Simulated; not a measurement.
# Rb2NaCrF6, PBE +U: a self-consistent calculation at fixed positions

Program: an electronic-structure code (development build), plane waves with its own PAW datasets. The cell is a slab in vacuum. It was generated, and needn't be a real material.

## Input

Lengths are in Å, energies in eV and positions fractional. Keys for the starting density, mixing and convergence are left out.

```yaml
crystal:
  lattice:
    - [5.98957, 0.0, 0.0]
    - [2.996988, 5.212229, 0.0]
    - [0.0, 0.0, 20.97920218]
  atoms:
    - { symbol: Rb, position: [0.413444, 0.345989, 0.46883418], spin: 0.0 }
    - { symbol: Rb, position: [0.058322, 0.996404, 0.58743525], spin: 0.0 }
    - { symbol: Na, position: [0.694609, 0.726318, 0.51598407], spin: 0.0 }
    - { symbol: Cr, position: [0.067174, 0.029054, 0.40516317], spin: 3.0 }
    - { symbol: F, position: [0.935301, 0.297278, 0.4623818], spin: 0.0 }
    - { symbol: F, position: [0.360963, 0.866581, 0.46684094], spin: 0.0 }
    - { symbol: F, position: [0.528277, 0.042892, 0.58546978], spin: 0.0 }
    - { symbol: F, position: [0.122727, 0.531622, 0.58573271], spin: 0.0 }
    - { symbol: F, position: [0.529735, 0.496592, 0.59483683], spin: 0.0 }
    - { symbol: F, position: [0.92616, 0.882936, 0.46727814], spin: 0.0 }
kpoints:
  mp_grid: { grid: [4, 4, 1], shift: [0.0, 0.0, 0.0] }
magnetization:
  spin_polarized: true
scf:
  occupations: { method: gaussian, width: 0.0799 }
hamiltonian:
  pseudopotentials: { kind: paw }
  xc: pbe
  hubbard:
    projectors: all-electron-ortho-atomic
    sites: [{ species: Cr, l: d, u: 5.88, j: 0.59 }]
efield:
  axis: 3
  dipole_correction: true
  amplitude: -0.012
basis:
  ecutwfc: 420
```

## Result

- Free energy: -16249.0134 eV per cell, -1624.9013 eV per atom (its zero depends on the PAW datasets)
- Energy extrapolated to zero smearing: -16249.0061 eV per cell
- Valence electrons: 83
- k-points at the start of the run: 10
- Spin: collinear
- Total spin moment of the cell: about 3.0 μB

Electrons near each atom are the smooth valence density's integral over a sphere (radii in Å: Rb 1.40, Na 1.40, Cr 1.40, F 0.96). The spheres may overlap, only waves up to 11 Å⁻¹ are summed, and the values aren't ionic charges. The spin moments are the program's own, from other spheres that don't overlap.

| Atom | Electrons | Spin moment, μB |
|---|---|---|
| Rb 1 | 7.45 | 0.01 |
| Rb 2 | 7.46 | 0.00 |
| Na 3 | 8.49 | 0.00 |
| Cr 4 | 13.35 | 2.85 |
| F 5 | 6.72 | -0.01 |
| F 6 | 6.72 | 0.01 |
| F 7 | 6.56 | -0.30 |
| F 8 | 6.50 | -0.45 |
| F 9 | 6.47 | -0.48 |
| F 10 | 6.71 | 0.01 |

Eigenvalues of the Hubbard occupation matrices (spin up; spin down):

- Cr 4 3d: 0.17 0.97 0.98 0.99 0.99; 0.03 0.04 0.04 0.07 0.12

Long-wave Fourier components of the smooth valence density, as the integral over the cell of the density times exp(-iG·r), in electrons:

| h k l | d, Å | Re | Im |
|---|---|---|---|
| 0 0 1 | 20.979 | -74.7 | 2.81 |
| 0 0 2 | 10.490 | 52.9 | -3.69 |
| 0 0 3 | 6.993 | -25.2 | 1.39 |
| 0 0 4 | 5.245 | 0.33 | 4.04 |
| 0 1 0 | 5.212 | 14.1 | 2.75 |
| 1 1 0 | 5.194 | 10.1 | -5.74 |
| 1 0 0 | 5.192 | 7.93 | -4.86 |
| 0 1 1 | 5.058 | -14.4 | -10.9 |
| 0 1 -1 | 5.058 | -9.77 | 4.33 |
| 1 1 1 | 5.042 | -13.9 | 0.08 |
| 1 1 -1 | 5.042 | -1.44 | 10.3 |
| 1 0 1 | 5.040 | -8.00 | -4.88 |
| 1 0 -1 | 5.040 | -4.89 | 11.6 |
| 0 1 2 | 4.668 | 11.1 | 17.2 |

This state isn't known to be the ground state.
